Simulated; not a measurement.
# F6Cd2K2, revPBE: a self-consistent calculation at fixed positions

Program: an electronic-structure code (development build), plane waves with its own PAW datasets. The cell is a known structure type with other elements put in, at an estimated volume. It was generated, and needn't be a real material.

## Input

Lengths are in Å, energies in eV and positions fractional. Keys for the starting density, mixing and convergence are left out.

```yaml
crystal:
  lattice:
    - [-3.172513, 3.172513, 4.204975]
    - [3.172513, -3.172513, 4.204975]
    - [3.172513, 3.172513, -4.204975]
  atoms:
    - { symbol: F, position: [0.75, 0.25, 0.5] }
    - { symbol: F, position: [0.25, 0.75, 0.5] }
    - { symbol: Cd, position: [0.5, 0.0, 0.5] }
    - { symbol: Cd, position: [0.0, 0.5, 0.5] }
    - { symbol: K, position: [0.25, 0.25, 0.0] }
    - { symbol: K, position: [0.75, 0.75, 0.0] }
    - { symbol: F, position: [0.732, 0.232, 0.964] }
    - { symbol: F, position: [0.232, 0.268, 0.5] }
    - { symbol: F, position: [0.268, 0.768, 0.036] }
    - { symbol: F, position: [0.768, 0.732, 0.5] }
kpoints:
  mp_grid: { grid: [4, 4, 4], shift: [0.5, 0.5, 0.5] }
magnetization:
  spin_polarized: false
scf:
  occupations: { method: methfessel_paxton, width: 0.1412 }
  lower_state_search: "off"
hamiltonian:
  pseudopotentials: { kind: paw }
  xc: revpbe
basis:
  ecutwfc: 420
```

## Result

- Free energy: -24468.4920 eV per cell, -2446.8492 eV per atom (its zero depends on the PAW datasets)
- Energy extrapolated to zero smearing: -24468.4920 eV per cell
- Valence electrons: 100
- k-points at the start of the run: 11
- Spin: not polarised

Electrons near each atom are the smooth valence density's integral over a sphere (radii in Å: F 0.96, Cd 1.40, K 1.40). The spheres may overlap, only waves up to 11 Å⁻¹ are summed, and the values aren't ionic charges.

| Atom | Electrons |
|---|---|
| F 1 | 6.74 |
| F 2 | 6.74 |
| Cd 3 | 18.88 |
| Cd 4 | 18.88 |
| K 5 | 7.79 |
| K 6 | 7.79 |
| F 7 | 6.71 |
| F 8 | 6.71 |
| F 9 | 6.71 |
| F 10 | 6.71 |

Long-wave Fourier components of the smooth valence density, as its integral over the cell times exp(-iG·r), in electrons:

| h k l | d, Å | Re | Im |
|---|---|---|---|
| 0 0 1 | 4.487 | -32.5 | 0.00 |
| 1 -1 0 | 4.487 | -32.5 | 0.00 |
| 1 1 -1 | 4.205 | 31.7 | 0.00 |
| 1 -1 -1 | 3.172 | 27.6 | 0.00 |
| 1 -1 1 | 3.172 | 27.6 | 0.00 |
| 0 2 -1 | 3.068 | -26.7 | 0.00 |
| 1 1 0 | 3.068 | -26.7 | 0.00 |
| 1 1 -2 | 3.068 | -26.7 | 0.00 |
| 2 0 -1 | 3.068 | -26.7 | 0.00 |
| 2 -1 0 | 2.689 | 4.62 | 0.00 |
| 2 -1 -1 | 2.689 | -4.62 | 0.00 |
| 0 1 1 | 2.689 | 4.62 | 0.00 |
| 0 1 -2 | 2.689 | -4.62 | 0.00 |
| 1 0 1 | 2.689 | -4.62 | 0.00 |

This state isn't known to be the ground state.
